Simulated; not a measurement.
# Li2V2O4, PBEsol +U with spin-orbit coupling: a self-consistent calculation at fixed positions

Program: an electronic-structure code (development build), plane waves with its own PAW datasets. The cell is a known structure type with other elements put in, at an estimated volume. It was generated, and needn't be a real material.

## Input

Lengths are in Å, energies in eV and positions fractional. Keys for the starting density, mixing and convergence are left out.

```yaml
crystal:
  lattice:
    - [1.414127, 2.449339, 0.0]
    - [-1.414127, 2.449339, 0.0]
    - [0.0, 0.0, 10.126909]
  atoms:
    - { symbol: Li, position: [0.0, 0.0, 0.0] }
    - { symbol: Li, position: [0.0, 0.0, 0.5] }
    - { symbol: V, position: [0.3333, 0.3334, 0.75], spin: 2, spin_axis: [-0.94629, 0.13287, -0.29476] }
    - { symbol: V, position: [0.6666, 0.6667, 0.25], spin: 2, spin_axis: [-0.94629, 0.13287, -0.29476] }
    - { symbol: O, position: [0.3333, 0.3334, 0.1285] }
    - { symbol: O, position: [0.6666, 0.6667, 0.6285] }
    - { symbol: O, position: [0.3333, 0.3334, 0.3715] }
    - { symbol: O, position: [0.6667, 0.6667, 0.8715] }
kpoints:
  mp_grid: { grid: [7, 7, 2], shift: [0.0, 0.0, 0.5] }
magnetization:
  noncollinear: true
  spin_orbit: true
scf:
  occupations: { method: methfessel_paxton, width: 0.0813 }
hamiltonian:
  pseudopotentials: { kind: paw_fr }
  xc: pbesol
  hubbard:
    projectors: all-electron-ortho-atomic
    sites: [{ species: V, l: d, u_eff: 6.99 }]
basis:
  ecutwfc: 420
```

## Result

- Free energy: -8417.6205 eV per cell, -1052.2026 eV per atom (its zero depends on the PAW datasets)
- Energy extrapolated to zero smearing: -8417.6205 eV per cell
- Valence electrons: 56
- k-points at the start of the run: 98
- Spin: spinor wavefunctions
- Total spin moment of the cell: about (-4.0, 0.5, 0.0) μB

Electrons near each atom are the smooth valence density's integral over a sphere (radii in Å: Li 1.40, V 1.40, O 0.95). The spheres may overlap, only waves up to 11 Å⁻¹ are summed, and the values aren't ionic charges. The spin moments are the program's own, under a smooth weight round each atom that overlaps its neighbours', so an atom can show some of a neighbour's spin and they needn't add up to the total.

| Atom | Electrons | Spin moment (x, y, z), μB |
|---|---|---|
| Li 1 | 3.52 | -0.01, 0.00, 0.00 |
| Li 2 | 3.52 | -0.01, 0.00, 0.00 |
| V 3 | 12.77 | -1.74, 0.24, 0.00 |
| V 4 | 12.77 | -1.74, 0.24, 0.00 |
| O 5 | 5.76 | -0.19, 0.03, 0.00 |
| O 6 | 5.76 | -0.19, 0.03, 0.00 |
| O 7 | 5.76 | -0.19, 0.03, 0.00 |
| O 8 | 5.76 | -0.19, 0.03, 0.00 |

Eigenvalues of the Hubbard occupation matrices (spin and orbital together):

- V 3 3d: 0.05 0.10 0.11 0.18 0.18 0.20 0.23 0.23 0.98 0.98
- V 4 3d: 0.05 0.10 0.11 0.18 0.18 0.20 0.23 0.23 0.98 0.98

Long-wave Fourier components of the smooth valence density, as the integral over the cell of the density times exp(-iG·r), in electrons:

| h k l | d, Å | Re | Im |
|---|---|---|---|
| 0 0 2 | 5.064 | -17.4 | 0.00 |
| 0 0 4 | 2.532 | 2.05 | 0.00 |
| 0 1 0 | 2.449 | -11.4 | 0.02 |
| 1 0 0 | 2.449 | -11.4 | -0.01 |
| 1 1 0 | 2.449 | -11.4 | 0.02 |
| 0 1 1 | 2.381 | 2.45 | 0.02 |
| 0 1 -1 | 2.381 | -2.45 | -0.02 |
| 1 0 1 | 2.381 | 2.46 | 0.00 |
| 1 0 -1 | 2.381 | -2.45 | 0.00 |
| 1 1 1 | 2.381 | -2.45 | -0.02 |
| 1 1 -1 | 2.381 | 2.45 | 0.02 |
| 0 1 2 | 2.205 | 9.90 | 0.01 |
| 0 1 -2 | 2.205 | 9.90 | 0.01 |
| 1 0 2 | 2.205 | 9.91 | 0.00 |

This state isn't known to be the ground state.
